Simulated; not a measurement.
# Zn4As2O10, a composed functional: a self-consistent calculation at fixed positions

Program: an electronic-structure code (development build), plane waves with its own PAW datasets. The cell is disordered. It was generated, and needn't be a real material.

## Input

Lengths are in Å, energies in eV and positions fractional. Keys for the starting density, mixing and convergence are left out.

```yaml
crystal:
  lattice:
    - [6.383285, -1.059552, 0.239176]
    - [-0.471362, 6.239202, 0.013602]
    - [1.667326, -0.577623, 5.759496]
  atoms:
    - { symbol: Zn, position: [0.777511, 0.812091, 0.396035] }
    - { symbol: Zn, position: [0.000814, 0.503274, 0.059911] }
    - { symbol: Zn, position: [0.917109, 0.516746, 0.620036] }
    - { symbol: Zn, position: [0.469111, 0.105982, 0.53382] }
    - { symbol: As, position: [0.98692, 0.921824, 0.910889] }
    - { symbol: As, position: [0.657907, 0.159087, 0.915342] }
    - { symbol: O, position: [0.236069, 0.219515, 0.065011] }
    - { symbol: O, position: [0.496825, 0.486058, 0.051699] }
    - { symbol: O, position: [0.277078, 0.729615, 0.666324] }
    - { symbol: O, position: [0.262322, 0.638405, 0.293583] }
    - { symbol: O, position: [0.082626, 0.086442, 0.5283] }
    - { symbol: O, position: [0.288569, 0.968752, 0.222209] }
    - { symbol: O, position: [0.459989, 0.495182, 0.521783] }
    - { symbol: O, position: [0.569697, 0.819388, 0.118843] }
    - { symbol: O, position: [0.934735, 0.205696, 0.326579] }
    - { symbol: O, position: [0.528625, 0.706111, 0.796786] }
kpoints:
  mp_grid: { grid: [3, 3, 3], shift: [0.5, 0.5, 0.5] }
magnetization:
  spin_polarized: false
scf:
  occupations: { method: fermi_dirac }
  lower_state_search: "off"
hamiltonian:
  pseudopotentials: { kind: paw }
  xc: { exchange: r2scan, correlation: pbe }
basis:
  ecutwfc: 500
```

## Result

- Free energy: -28669.5965 eV per cell, -1791.8498 eV per atom (its zero depends on the PAW datasets)
- Energy extrapolated to zero smearing: -28669.4185 eV per cell
- Valence electrons: 138
- k-points at the start of the run: 14
- Spin: not polarised

Electrons near each atom are the smooth valence density's integral over a sphere (radii in Å: Zn 1.40, As 1.40, O 0.95). The spheres may overlap, only waves up to 11 Å⁻¹ are summed, and the values aren't ionic charges.

| Atom | Electrons |
|---|---|
| Zn 1 | 10.70 |
| Zn 2 | 10.70 |
| Zn 3 | 10.73 |
| Zn 4 | 10.62 |
| As 5 | 13.49 |
| As 6 | 13.50 |
| O 7 | 5.26 |
| O 8 | 5.22 |
| O 9 | 5.30 |
| O 10 | 5.24 |
| O 11 | 5.30 |
| O 12 | 5.22 |
| O 13 | 5.26 |
| O 14 | 5.31 |
| O 15 | 5.33 |
| O 16 | 5.22 |

Long-wave Fourier components of the smooth valence density, as its integral over the cell times exp(-iG·r), in electrons:

| h k l | d, Å | Re | Im |
|---|---|---|---|
| 0 1 0 | 6.073 | 8.11 | 6.57 |
| 1 0 0 | 5.985 | 3.49 | 5.11 |
| 0 0 1 | 5.694 | 4.81 | 1.13 |
| 1 0 1 | 4.956 | -2.50 | 1.95 |
| 1 -1 0 | 4.806 | -4.35 | -0.30 |
| 1 -1 1 | 4.314 | 7.78 | -3.59 |
| 0 1 -1 | 4.241 | 0.50 | -4.30 |
| 0 1 1 | 4.072 | 2.38 | -4.04 |
| 1 1 0 | 3.870 | -3.90 | 4.35 |
| 1 0 -1 | 3.608 | 11.0 | 4.17 |
| 1 1 1 | 3.494 | 3.08 | 17.0 |
| 1 -1 -1 | 3.252 | -10.9 | 9.62 |
| 2 0 1 | 3.066 | 10.3 | -6.57 |
| 2 -1 1 | 3.047 | 15.8 | -12.0 |

This state isn't known to be the ground state.
